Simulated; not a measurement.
# Al2Th, a composed functional: a self-consistent calculation at fixed positions

Program: an electronic-structure code (development build), plane waves with its own PAW datasets. The cell is strained, with displaced atoms. It was generated, and needn't be a real material.

## Input

Lengths are in Å, energies in eV and positions fractional. Keys for the starting density, mixing and convergence are left out.

```yaml
crystal:
  lattice:
    - [4.444378, 0.007088, 0.018726]
    - [-2.216051, 3.841037, 0.004876]
    - [0.017762, 0.015595, 4.192562]
  atoms:
    - { symbol: Al, position: [0.298507, 0.613386, 0.499135] }
    - { symbol: Al, position: [0.640318, 0.335419, 0.53048] }
    - { symbol: Th, position: [0.976243, 0.009975, 0.971167] }
kpoints:
  mp_grid: { grid: [5, 5, 4], shift: [0.0, 0.5, 0.5] }
magnetization:
  spin_polarized: false
scf:
  occupations: { method: fermi_dirac }
  lower_state_search: "off"
hamiltonian:
  pseudopotentials: { kind: paw }
  xc:
    exchange: { pbe: { weight: 1.0, kappa: 0.628, mu: 0.1169 } }
    correlation: lda
basis:
  ecutwfc: 420
```

## Result

- Free energy: -14196.3221 eV per cell, -4732.1074 eV per atom (its zero depends on the PAW datasets)
- Energy extrapolated to zero smearing: -14196.3112 eV per cell
- Valence electrons: 18
- k-points at the start of the run: 50
- Spin: not polarised

Electrons near each atom are the smooth valence density's integral over a sphere (radii in Å: Al 1.40, Th 1.40). The spheres may overlap, only waves up to 11 Å⁻¹ are summed, and the values aren't ionic charges.

| Atom | Electrons |
|---|---|
| Al 1 | 2.27 |
| Al 2 | 2.28 |
| Th 3 | 8.50 |

Long-wave Fourier components of the smooth valence density, as the integral over the cell of the density times exp(-iG·r), in electrons:

| h k l | d, Å | Re | Im |
|---|---|---|---|
| 0 0 1 | 4.192 | 3.66 | 1.46 |
| 1 0 0 | 3.853 | 4.59 | 0.63 |
| 0 1 0 | 3.845 | 4.21 | -0.63 |
| 1 -1 0 | 3.842 | 4.77 | 1.20 |
| 1 0 1 | 2.853 | 3.47 | 1.11 |
| 0 1 1 | 2.844 | 3.91 | 0.44 |
| 1 -1 1 | 2.838 | 3.38 | 1.22 |
| 1 -1 -1 | 2.828 | 3.44 | 0.12 |
| 0 1 -1 | 2.823 | 3.58 | -0.64 |
| 1 0 -1 | 2.821 | 3.66 | 0.03 |
| 1 1 0 | 2.223 | 1.56 | 0.12 |
| 2 -1 0 | 2.222 | 1.46 | 0.57 |
| 1 -2 0 | 2.217 | 1.47 | 0.46 |
| 0 0 2 | 2.096 | 1.06 | 0.47 |

This state isn't known to be the ground state.
